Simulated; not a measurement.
# La2Au4Sn4, r2SCAN: a self-consistent calculation at fixed positions

Program: an electronic-structure code (development build), plane waves with its own PAW datasets. The cell is a known structure type with other elements put in, at an estimated volume, with no exact symmetry. It was generated, and needn't be a real material.

## Input

Lengths are in Å, energies in eV and positions fractional. Keys for the starting density, mixing and convergence are left out.

```yaml
crystal:
  lattice:
    - [4.79120584, 0.02104847, 0.00945656]
    - [0.02104847, 4.93326433, -0.00760404]
    - [0.02212019, -0.01778787, 11.58031335]
  atoms:
    - { symbol: La, position: [0.28961, 0.276739, 0.724498] }
    - { symbol: La, position: [0.785956, 0.726972, 0.241608] }
    - { symbol: Au, position: [0.217921, 0.272724, 0.127483] }
    - { symbol: Au, position: [0.70929, 0.752646, 0.887707] }
    - { symbol: Au, position: [0.72977, 0.190214, 0.50646] }
    - { symbol: Au, position: [0.234435, 0.755369, 0.517388] }
    - { symbol: Sn, position: [0.272101, 0.238948, 0.389407] }
    - { symbol: Sn, position: [0.706405, 0.768242, 0.6264] }
    - { symbol: Sn, position: [0.794397, 0.267518, 0.002901] }
    - { symbol: Sn, position: [0.223986, 0.706692, 0.983891] }
kpoints:
  mp_grid: { grid: [4, 4, 2], shift: [0.5, 0.0, 0.5] }
magnetization:
  spin_polarized: false
scf:
  occupations: { method: fermi_dirac }
  lower_state_search: "off"
hamiltonian:
  pseudopotentials: { kind: paw }
  xc: r2scan
basis:
  ecutwfc: 500
```

## Result

- Free energy: -89342.2775 eV per cell, -8934.2277 eV per atom (its zero depends on the PAW datasets)
- Energy extrapolated to zero smearing: -89342.2135 eV per cell
- Valence electrons: 154
- k-points at the start of the run: 16
- Spin: not polarised

Electrons near each atom are the smooth valence density's integral over a sphere (radii in Å: La 1.40, Au 1.40, Sn 1.40). The spheres may overlap, only waves up to 11 Å⁻¹ are summed, and the values aren't ionic charges.

| Atom | Electrons |
|---|---|
| La 1 | 8.06 |
| La 2 | 8.02 |
| Au 3 | 17.94 |
| Au 4 | 17.94 |
| Au 5 | 17.97 |
| Au 6 | 17.91 |
| Sn 7 | 12.25 |
| Sn 8 | 12.39 |
| Sn 9 | 12.33 |
| Sn 10 | 12.33 |

Long-wave Fourier components of the smooth valence density, as its integral over the cell times exp(-iG·r), in electrons:

| h k l | d, Å | Re | Im |
|---|---|---|---|
| 0 0 1 | 11.580 | -3.90 | 3.45 |
| 0 0 2 | 5.790 | 44.6 | -6.78 |
| 0 1 0 | 4.933 | -0.08 | 0.84 |
| 1 0 0 | 4.791 | -1.13 | -0.84 |
| 0 1 -1 | 4.543 | 11.9 | -0.07 |
| 0 1 1 | 4.533 | -37.4 | 3.89 |
| 1 0 1 | 4.433 | -11.7 | -5.79 |
| 1 0 -1 | 4.421 | 27.2 | 11.5 |
| 0 0 3 | 3.860 | -12.1 | 9.94 |
| 0 1 -2 | 3.761 | 13.5 | -0.49 |
| 0 1 2 | 3.749 | -5.91 | 1.84 |
| 1 0 2 | 3.698 | -5.86 | -3.94 |
| 1 0 -2 | 3.684 | 11.7 | 5.13 |
| 1 1 0 | 3.452 | -11.7 | 5.27 |

This state isn't known to be the ground state.
